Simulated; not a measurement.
# Ga2CdS4Br6Ir2, PBE: a self-consistent calculation at fixed positions

Program: an electronic-structure code (development build), plane waves with its own PAW datasets. The cell is a stack of two films. It was generated, and needn't be a real material.

## Input

Lengths are in Å, energies in eV and positions fractional. Keys for the starting density, mixing and convergence are left out.

```yaml
crystal:
  lattice:
    - [5.955034, 0.001504, -0.013436]
    - [0.503222, -5.886949, -0.006625]
    - [-0.024433, 0.010054, 10.796915]
  atoms:
    - { symbol: Ga, position: [0.166993, 0.987943, 0.357767] }
    - { symbol: Ga, position: [0.642713, 0.986624, 0.157419] }
    - { symbol: Cd, position: [0.65101, 0.498322, 0.348397] }
    - { symbol: S, position: [0.91205, 0.753104, 0.237721] }
    - { symbol: S, position: [0.426478, 0.721007, 0.057868] }
    - { symbol: S, position: [0.387732, 0.215081, 0.238839] }
    - { symbol: S, position: [0.898419, 0.245287, 0.059773] }
    - { symbol: Br, position: [0.419316, 0.168112, 0.83869] }
    - { symbol: Br, position: [0.825415, 0.958952, 0.571052] }
    - { symbol: Br, position: [0.991396, 0.923591, 0.930322] }
    - { symbol: Br, position: [0.317942, 0.70236, 0.655535] }
    - { symbol: Ir, position: [0.114077, 0.061436, 0.690818] }
    - { symbol: Ir, position: [0.036945, 0.574013, 0.519526] }
    - { symbol: Br, position: [0.901873, 0.430519, 0.744684] }
    - { symbol: Br, position: [0.234296, 0.21989, 0.49158] }
kpoints:
  mp_grid: { grid: [3, 3, 2], shift: [0.5, 0.0, 0.0] }
magnetization:
  spin_polarized: false
scf:
  occupations: { method: fermi_dirac }
  lower_state_search: "off"
hamiltonian:
  pseudopotentials: { kind: paw }
  xc: pbe
basis:
  ecutwfc: 420
```

## Result

- Free energy: -59994.1460 eV per cell, -3999.6097 eV per atom (its zero depends on the PAW datasets)
- Energy extrapolated to zero smearing: -59994.0024 eV per cell
- Valence electrons: 146
- k-points at the start of the run: 10
- Spin: not polarised

Electrons near each atom are the smooth valence density's integral over a sphere (radii in Å: Ga 1.40, Cd 1.40, S 1.32, Br 1.40, Ir 1.40). The spheres may overlap, only waves up to 11 Å⁻¹ are summed, and the values aren't ionic charges.

| Atom | Electrons |
|---|---|
| Ga 1 | 12.33 |
| Ga 2 | 12.41 |
| Cd 3 | 18.60 |
| S 4 | 5.29 |
| S 5 | 5.02 |
| S 6 | 5.41 |
| S 7 | 5.06 |
| Br 8 | 6.05 |
| Br 9 | 6.33 |
| Br 10 | 5.93 |
| Br 11 | 6.30 |
| Ir 12 | 16.16 |
| Ir 13 | 15.95 |
| Br 14 | 6.06 |
| Br 15 | 6.64 |

Long-wave Fourier components of the smooth valence density, as its integral over the cell times exp(-iG·r), in electrons:

| h k l | d, Å | Re | Im |
|---|---|---|---|
| 0 0 1 | 10.797 | -29.5 | -11.3 |
| 1 0 0 | 5.934 | 19.1 | -4.23 |
| 0 1 0 | 5.887 | 13.3 | -0.48 |
| 0 0 2 | 5.398 | -9.25 | -3.66 |
| 1 0 -1 | 5.210 | -39.2 | -10.3 |
| 1 0 1 | 5.191 | 1.55 | 34.6 |
| 0 1 -1 | 5.173 | 11.5 | -9.29 |
| 0 1 1 | 5.165 | 22.9 | 2.56 |
| 1 1 0 | 4.369 | 2.54 | -14.4 |
| 1 1 -1 | 4.056 | -0.94 | 7.12 |
| 1 1 1 | 4.043 | 2.13 | 10.3 |
| 1 -1 0 | 4.012 | 11.3 | -21.5 |
| 1 0 -2 | 4.002 | 12.1 | 4.10 |
| 1 0 2 | 3.984 | 11.6 | -10.2 |

This state isn't known to be the ground state.
